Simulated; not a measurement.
# PbTiO3, PBEsol: a self-consistent calculation at fixed positions

Program: an electronic-structure code (development build), plane waves with its own PAW datasets. The cell is strained, with displaced atoms. It was generated, and needn't be a real material.

## Input

Lengths are in Å, energies in eV and positions fractional. Keys for the starting density, mixing and convergence are left out.

```yaml
crystal:
  lattice:
    - [3.818245, -0.020575, -0.049218]
    - [-0.020575, 3.892289, 0.056574]
    - [-0.052198, 0.06, 4.072644]
  atoms:
    - { symbol: Pb, position: [0.051704, 0.959522, 0.005097] }
    - { symbol: Ti, position: [0.489356, 0.512233, 0.50922] }
    - { symbol: O, position: [0.526826, 0.505185, 0.04882] }
    - { symbol: O, position: [0.438158, 0.007139, 0.644987] }
    - { symbol: O, position: [0.040176, 0.501243, 0.61706] }
kpoints:
  mp_grid: { grid: [5, 5, 5], shift: [0.5, 0.0, 0.0] }
magnetization:
  spin_polarized: false
scf:
  occupations: { method: fermi_dirac, width: 0.0294 }
  lower_state_search: "off"
hamiltonian:
  pseudopotentials: { kind: paw }
  xc: pbesol
basis:
  ecutwfc: 420
```

## Result

- Free energy: -15914.3864 eV per cell, -3182.8773 eV per atom (its zero depends on the PAW datasets)
- Energy extrapolated to zero smearing: -15914.3864 eV per cell
- Valence electrons: 44
- k-points at the start of the run: 63
- Spin: not polarised

Electrons near each atom are the smooth valence density's integral over a sphere (radii in Å: Pb 1.40, Ti 1.40, O 0.95). The spheres may overlap, only waves up to 11 Å⁻¹ are summed, and the values aren't ionic charges.

| Atom | Electrons |
|---|---|
| Pb 1 | 12.03 |
| Ti 2 | 11.97 |
| O 3 | 5.65 |
| O 4 | 5.72 |
| O 5 | 5.73 |

Long-wave Fourier components of the smooth valence density, as the integral over the cell of the density times exp(-iG·r), in electrons:

| h k l | d, Å | Re | Im |
|---|---|---|---|
| 0 0 1 | 4.070 | -1.20 | 6.11 |
| 0 1 0 | 3.891 | -4.57 | 2.95 |
| 1 0 0 | 3.817 | -4.46 | -5.80 |
| 0 1 1 | 2.854 | 10.4 | 2.64 |
| 1 0 -1 | 2.820 | 6.53 | 0.53 |
| 0 1 -1 | 2.773 | 9.64 | 0.27 |
| 1 0 1 | 2.750 | 10.7 | 1.05 |
| 1 -1 0 | 2.739 | 8.53 | -4.01 |
| 1 1 0 | 2.711 | 9.41 | -1.66 |
| 1 -1 -1 | 2.314 | 6.70 | 1.97 |
| 1 1 1 | 2.259 | 7.64 | -6.78 |
| 1 1 -1 | 2.254 | 7.43 | 4.93 |
| 1 -1 1 | 2.232 | 6.92 | -9.45 |
| 0 0 2 | 2.035 | 11.3 | -8.82 |

This state isn't known to be the ground state.
